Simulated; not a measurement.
# Zn6Si2O8, a composed functional: a self-consistent calculation at fixed positions

Program: an electronic-structure code (development build), plane waves with its own PAW datasets. The cell is a known structure type with other elements put in, then strained and with its atoms displaced. It was generated, and needn't be a real material.

## Input

Lengths are in Å, energies in eV and positions fractional. Keys for the starting density, mixing and convergence are left out.

```yaml
crystal:
  lattice:
    - [6.543679, -0.064654, 0.041342]
    - [-0.050964, 5.263749, 0.098594]
    - [0.07101, 0.096829, 5.191207]
  atoms:
    - { symbol: Zn, position: [0.980623, 0.194043, 0.003121] }
    - { symbol: Zn, position: [0.49385, 0.839681, 0.497406] }
    - { symbol: Si, position: [0.272549, 0.692073, 0.00427] }
    - { symbol: Si, position: [0.757399, 0.31398, 0.539477] }
    - { symbol: O, position: [0.721893, 0.573763, 0.422868] }
    - { symbol: O, position: [0.199528, 0.389864, 0.963354] }
    - { symbol: Zn, position: [0.502132, 0.189045, 0.017878] }
    - { symbol: Zn, position: [0.007763, 0.787106, 0.483169] }
    - { symbol: O, position: [0.278748, 0.709067, 0.285465] }
    - { symbol: O, position: [0.825685, 0.27049, 0.798231] }
    - { symbol: Zn, position: [0.748518, 0.685956, 0.003394] }
    - { symbol: Zn, position: [0.268232, 0.295245, 0.514827] }
    - { symbol: O, position: [0.956414, 0.200244, 0.330075] }
    - { symbol: O, position: [0.457659, 0.80327, 0.841933] }
    - { symbol: O, position: [0.554851, 0.16607, 0.426269] }
    - { symbol: O, position: [0.053049, 0.840788, 0.943697] }
kpoints:
  mp_grid: { grid: [3, 4, 4], shift: [0.5, 0.0, 0.5] }
magnetization:
  spin_polarized: false
scf:
  occupations: { method: fermi_dirac }
  lower_state_search: "off"
hamiltonian:
  pseudopotentials: { kind: paw }
  xc: { exchange: { rpbe: 0.36, rpw86: 0.64 }, correlation: pbe }
basis:
  ecutwfc: 420
```

## Result

- Free energy: -25896.6939 eV per cell, -1618.5434 eV per atom (its zero depends on the PAW datasets)
- Energy extrapolated to zero smearing: -25896.6366 eV per cell
- Valence electrons: 128
- k-points at the start of the run: 24
- Spin: not polarised

Electrons near each atom are the smooth valence density's integral over a sphere (radii in Å: Zn 1.40, Si 1.40, O 0.95). The spheres may overlap, only waves up to 11 Å⁻¹ are summed, and the values aren't ionic charges.

| Atom | Electrons |
|---|---|
| Zn 1 | 14.34 |
| Zn 2 | 12.49 |
| Si 3 | 8.13 |
| Si 4 | 8.32 |
| O 5 | 5.94 |
| O 6 | 5.88 |
| Zn 7 | 11.16 |
| Zn 8 | 11.11 |
| O 9 | 6.01 |
| O 10 | 6.26 |
| Zn 11 | 11.17 |
| Zn 12 | 11.13 |
| O 13 | 5.83 |
| O 14 | 5.95 |
| O 15 | 5.92 |
| O 16 | 5.81 |

Long-wave Fourier components of the smooth valence density, as its integral over the cell times exp(-iG·r), in electrons:

| h k l | d, Å | Re | Im |
|---|---|---|---|
| 1 0 0 | 6.542 | 0.74 | 0.35 |
| 0 1 0 | 5.260 | 4.49 | -2.34 |
| 0 0 1 | 5.188 | 1.72 | -3.51 |
| 1 -1 0 | 4.140 | -0.15 | 2.83 |
| 1 0 1 | 4.106 | 6.22 | 5.64 |
| 1 1 0 | 4.059 | -6.24 | -5.10 |
| 1 0 -1 | 4.025 | 9.19 | 7.13 |
| 0 1 1 | 3.765 | 0.36 | -8.10 |
| 0 1 -1 | 3.626 | -1.83 | -9.36 |
| 2 0 0 | 3.271 | 15.1 | 3.90 |
| 1 1 1 | 3.264 | 6.27 | -5.35 |
| 1 -1 -1 | 3.263 | 5.83 | 4.65 |
| 1 -1 1 | 3.210 | 0.28 | 3.15 |
| 1 1 -1 | 3.134 | 0.15 | -0.62 |

This state isn't known to be the ground state.
